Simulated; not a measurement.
# NCOH5, PBE: a self-consistent calculation at fixed positions

Program: an electronic-structure code (development build), plane waves with its own PAW datasets. The system is an isolated atom, molecule or cluster in a periodic box.

## Input

Lengths are in Å, energies in eV and positions fractional. Keys for the starting density, mixing and convergence are left out.

```yaml
crystal:
  lattice:
    - [9.04184, 0.0, 0.0]
    - [0.0, 9.486487, 0.0]
    - [0.0, 0.0, 9.465578]
  atoms:
    - { symbol: "N", position: [0.476236067, 0.370401406, 0.448616726] }
    - { symbol: C, position: [0.499359508, 0.481604987, 0.547682398] }
    - { symbol: O, position: [0.490400006, 0.618489912, 0.477629418] }
    - { symbol: H, position: [0.570383776, 0.384108719, 0.371219629] }
    - { symbol: H, position: [0.388616514, 0.397434176, 0.395663161] }
    - { symbol: H, position: [0.412423886, 0.486401821, 0.628780371] }
    - { symbol: H, position: [0.611383486, 0.47718686, 0.593846142] }
    - { symbol: H, position: [0.401976336, 0.629598594, 0.452118968] }
kpoints:
  mp_grid: { grid: [1, 1, 1], shift: [0.0, 0.0, 0.0] }
magnetization:
  spin_polarized: false
scf:
  occupations: { method: fixed }
  lower_state_search: "off"
hamiltonian:
  pseudopotentials: { kind: paw }
  xc: pbe
basis:
  ecutwfc: 420
```

## Result

- Free energy: -1281.2038 eV per cell, -160.1505 eV per atom (its zero depends on the PAW datasets)
- Valence electrons: 20
- k-points at the start of the run: 1
- Spin: not polarised

Electrons near each atom are the smooth valence density's integral over a sphere (radii in Å: N 1.02, C 1.06, O 0.95, H 0.66). The spheres may overlap, only waves up to 11 Å⁻¹ are summed, and the values aren't ionic charges.

| Atom | Electrons |
|---|---|
| N 1 | 5.45 |
| C 2 | 4.83 |
| O 3 | 6.07 |
| H 4 | 0.79 |
| H 5 | 1.06 |
| H 6 | 0.88 |
| H 7 | 0.87 |
| H 8 | 1.46 |

Long-wave Fourier components of the smooth valence density, as its integral over the cell times exp(-iG·r), in electrons:

| h k l | d, Å | Re | Im |
|---|---|---|---|
| 0 1 0 | 9.486 | -15.1 | -0.67 |
| 0 0 1 | 9.466 | -17.7 | -1.50 |
| 1 0 0 | 9.042 | -18.3 | -1.59 |
| 0 1 1 | 6.701 | 12.5 | 0.65 |
| 0 1 -1 | 6.701 | 14.1 | -0.27 |
| 1 1 0 | 6.545 | 13.7 | 1.54 |
| 1 -1 0 | 6.545 | 13.9 | 0.61 |
| 1 0 1 | 6.538 | 15.9 | 2.87 |
| 1 0 -1 | 6.538 | 16.7 | -0.02 |
| 1 1 1 | 5.383 | -11.2 | -1.39 |
| 1 1 -1 | 5.383 | -13.2 | -0.60 |
| 1 -1 1 | 5.383 | -12.7 | -1.51 |
| 1 -1 -1 | 5.383 | -11.9 | -0.29 |
| 0 2 0 | 4.743 | 4.81 | 0.68 |

This state isn't known to be the ground state.
